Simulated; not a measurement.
# BaYb2NiF5, PBE: a self-consistent calculation at fixed positions

Program: an electronic-structure code (development build), plane waves with its own PAW datasets. The cell is a known structure type with other elements put in, then strained and with its atoms displaced. It was generated, and needn't be a real material.

## Input

Lengths are in Å, energies in eV and positions fractional. Keys for the starting density, mixing and convergence are left out.

```yaml
crystal:
  lattice:
    - [-0.045132, 5.783706, -0.011742]
    - [3.832582, -0.029617, -0.011393]
    - [1.910519, 2.888402, -5.590367]
  atoms:
    - { symbol: Ba, position: [0.456929, 0.522359, 0.022487] }
    - { symbol: Yb, position: [0.170507, 0.660842, 0.608183] }
    - { symbol: Yb, position: [0.807571, 0.30106, 0.417953] }
    - { symbol: Ni, position: [0.994141, 0.026719, 0.987366] }
    - { symbol: F, position: [0.389511, 0.149123, 0.69742] }
    - { symbol: F, position: [0.92749, 0.176615, 0.691008] }
    - { symbol: F, position: [0.58505, 0.838046, 0.300747] }
    - { symbol: F, position: [0.06339, 0.790741, 0.300996] }
    - { symbol: F, position: [0.011105, 0.48925, 0.995228] }
kpoints:
  mp_grid: { grid: [4, 5, 3], shift: [0.5, 0.0, 0.0] }
magnetization:
  spin_polarized: false
scf:
  occupations: { method: fermi_dirac }
  lower_state_search: "off"
hamiltonian:
  pseudopotentials: { kind: paw }
  xc: pbe
basis:
  ecutwfc: 420
```

## Result

- Free energy: -43426.1753 eV per cell, -4825.1306 eV per atom (its zero depends on the PAW datasets)
- Energy extrapolated to zero smearing: -43426.0878 eV per cell
- Valence electrons: 111
- k-points at the start of the run: 30
- Spin: not polarised

Electrons near each atom are the smooth valence density's integral over a sphere (radii in Å: Ba 1.40, Yb 1.40, Ni 1.38, F 0.96). The spheres may overlap, only waves up to 11 Å⁻¹ are summed, and the values aren't ionic charges.

| Atom | Electrons |
|---|---|
| Ba 1 | 7.47 |
| Yb 2 | 22.43 |
| Yb 3 | 22.40 |
| Ni 4 | 18.23 |
| F 5 | 6.74 |
| F 6 | 6.81 |
| F 7 | 6.71 |
| F 8 | 6.78 |
| F 9 | 6.84 |

Long-wave Fourier components of the smooth valence density, as its integral over the cell times exp(-iG·r), in electrons:

| h k l | d, Å | Re | Im |
|---|---|---|---|
| 0 0 1 | 5.579 | -13.4 | 3.24 |
| 1 0 1 | 5.143 | 24.2 | 1.06 |
| 1 0 0 | 5.126 | 34.6 | -0.94 |
| 0 1 1 | 3.631 | 14.9 | 0.60 |
| 0 1 0 | 3.618 | -0.48 | -3.35 |
| 1 -1 0 | 3.218 | -22.9 | 7.08 |
| 1 1 1 | 3.172 | -16.0 | -3.75 |
| 1 0 2 | 3.134 | -9.21 | 4.88 |
| 1 0 -1 | 3.122 | -14.7 | -7.21 |
| 2 0 1 | 2.892 | 32.3 | 1.87 |
| 1 -1 -1 | 2.791 | 36.8 | 3.54 |
| 0 0 2 | 2.789 | 16.1 | -0.84 |
| 1 -1 1 | 2.784 | 36.5 | 2.57 |
| 1 1 2 | 2.766 | 40.5 | -0.20 |

This state isn't known to be the ground state.
